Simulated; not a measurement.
# Tl4Zr2S6, PBE: a self-consistent calculation at fixed positions

Program: an electronic-structure code (development build), plane waves with its own PAW datasets. The cell matches entry 7019865 of the Crystallography Open Database, at 0.993 times its volume per atom.

## Input

Lengths are in Å, energies in eV and positions fractional. Keys for the starting density, mixing and convergence are left out.

```yaml
crystal:
  lattice:
    - [7.896053, 0.0, 0.0]
    - [0.0, 3.75566, 0.0]
    - [-1.333618, 0.0, 10.162705]
  atoms:
    - { symbol: Tl, position: [0.06374, 0.25, 0.66029] }
    - { symbol: Tl, position: [0.93626, 0.75, 0.33971] }
    - { symbol: Tl, position: [0.75009, 0.25, 0.00227] }
    - { symbol: Tl, position: [0.24991, 0.75, 0.99773] }
    - { symbol: Zr, position: [0.41111, 0.25, 0.33548] }
    - { symbol: Zr, position: [0.58889, 0.75, 0.66452] }
    - { symbol: S, position: [0.1362, 0.25, 0.1927] }
    - { symbol: S, position: [0.8638, 0.75, 0.8073] }
    - { symbol: S, position: [0.4565, 0.25, 0.7868] }
    - { symbol: S, position: [0.5435, 0.75, 0.2132] }
    - { symbol: S, position: [0.6888, 0.25, 0.51506] }
    - { symbol: S, position: [0.3112, 0.75, 0.48494] }
kpoints:
  mp_grid: { grid: [3, 5, 2], shift: [0.5, 0.5, 0.5] }
magnetization:
  spin_polarized: false
scf:
  occupations: { method: fermi_dirac }
  lower_state_search: "off"
hamiltonian:
  pseudopotentials: { kind: paw }
  xc: pbe
basis:
  ecutwfc: 420
```

## Result

- Free energy: -59568.6817 eV per cell, -4964.0568 eV per atom (its zero depends on the PAW datasets)
- Energy extrapolated to zero smearing: -59568.6808 eV per cell
- Valence electrons: 112
- k-points at the start of the run: 9
- Spin: not polarised

Electrons near each atom are the smooth valence density's integral over a sphere (radii in Å: Tl 1.40, Zr 1.40, S 1.32). The spheres may overlap, only waves up to 11 Å⁻¹ are summed, and the values aren't ionic charges.

| Atom | Electrons |
|---|---|
| Tl 1 | 11.17 |
| Tl 2 | 11.17 |
| Tl 3 | 11.18 |
| Tl 4 | 11.18 |
| Zr 5 | 10.00 |
| Zr 6 | 10.00 |
| S 7 | 5.34 |
| S 8 | 5.34 |
| S 9 | 5.36 |
| S 10 | 5.36 |
| S 11 | 5.41 |
| S 12 | 5.41 |

Long-wave Fourier components of the smooth valence density, as the integral over the cell of the density times exp(-iG·r), in electrons:

| h k l | d, Å | Re | Im |
|---|---|---|---|
| 0 0 1 | 10.163 | -4.67 | 0.00 |
| 1 0 0 | 7.829 | -3.78 | 0.00 |
| 1 0 -1 | 6.633 | 8.66 | 0.00 |
| 1 0 1 | 5.845 | -5.06 | 0.00 |
| 0 0 2 | 5.081 | -3.15 | 0.00 |
| 1 0 -2 | 4.541 | -0.63 | 0.00 |
| 1 0 2 | 4.030 | -0.90 | 0.00 |
| 2 0 0 | 3.914 | 1.15 | 0.00 |
| 2 0 -1 | 3.824 | -32.1 | 0.00 |
| 0 1 1 | 3.523 | 2.44 | 0.00 |
| 0 1 -1 | 3.523 | -2.44 | 0.00 |
| 2 0 1 | 3.503 | -8.17 | 0.00 |
| 0 0 3 | 3.388 | 28.3 | 0.00 |
| 1 1 0 | 3.386 | 1.87 | 0.00 |

This state isn't known to be the ground state.
